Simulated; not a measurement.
# La2NiO4, PBE: a self-consistent calculation at fixed positions

Program: an electronic-structure code (development build), plane waves with its own PAW datasets. The cell is strained, with displaced atoms. It was generated, and needn't be a real material.

## Input

Lengths are in Å, energies in eV and positions fractional. Keys for the starting density, mixing and convergence are left out.

```yaml
crystal:
  lattice:
    - [-0.059134, 3.848324, -0.097269]
    - [3.949826, -0.059134, -0.046914]
    - [2.022101, 2.053736, -6.364761]
  atoms:
    - { symbol: La, position: [0.363444, 0.386794, 0.283097] }
    - { symbol: La, position: [0.622147, 0.623533, 0.739187] }
    - { symbol: Ni, position: [0.018527, 0.018625, 0.993323] }
    - { symbol: O, position: [0.486991, 0.997805, 0.004353] }
    - { symbol: O, position: [0.000543, 0.45845, 0.006773] }
    - { symbol: O, position: [0.200172, 0.172967, 0.624294] }
    - { symbol: O, position: [0.807549, 0.828568, 0.366169] }
kpoints:
  mp_grid: { grid: [5, 5, 3], shift: [0.5, 0.0, 0.5] }
magnetization:
  spin_polarized: false
scf:
  occupations: { method: cold, width: 0.0267 }
  lower_state_search: "off"
hamiltonian:
  pseudopotentials: { kind: paw }
  xc: pbe
basis:
  ecutwfc: 420
```

## Result

- Free energy: -20616.9821 eV per cell, -2945.2832 eV per atom (its zero depends on the PAW datasets)
- Energy extrapolated to zero smearing: -20616.9819 eV per cell
- Valence electrons: 64
- k-points at the start of the run: 38
- Spin: not polarised

Electrons near each atom are the smooth valence density's integral over a sphere (radii in Å: La 1.40, Ni 1.38, O 0.95). The spheres may overlap, only waves up to 11 Å⁻¹ are summed, and the values aren't ionic charges.

| Atom | Electrons |
|---|---|
| La 1 | 8.30 |
| La 2 | 8.24 |
| Ni 3 | 18.43 |
| O 4 | 5.73 |
| O 5 | 5.75 |
| O 6 | 5.64 |
| O 7 | 5.59 |

Long-wave Fourier components of the smooth valence density, as its integral over the cell times exp(-iG·r), in electrons:

| h k l | d, Å | Re | Im |
|---|---|---|---|
| 0 0 1 | 6.285 | 17.9 | 0.19 |
| 0 1 1 | 3.794 | 11.8 | -1.54 |
| 0 1 0 | 3.739 | 11.5 | -2.71 |
| 1 0 1 | 3.729 | 12.5 | -1.41 |
| 1 0 0 | 3.624 | 10.5 | -2.54 |
| 0 0 2 | 3.143 | 14.3 | 1.70 |
| 0 1 2 | 2.910 | 12.1 | -2.99 |
| 1 0 2 | 2.907 | 11.3 | -1.85 |
| 0 1 -1 | 2.838 | 10.4 | -2.72 |
| 1 -1 0 | 2.798 | 20.4 | 1.23 |
| 1 0 -1 | 2.763 | 10.7 | -1.29 |
| 1 1 1 | 2.712 | 19.5 | -4.01 |
| 1 -1 1 | 2.575 | -0.44 | 1.55 |
| 1 1 2 | 2.540 | -2.90 | -2.67 |

This state isn't known to be the ground state.
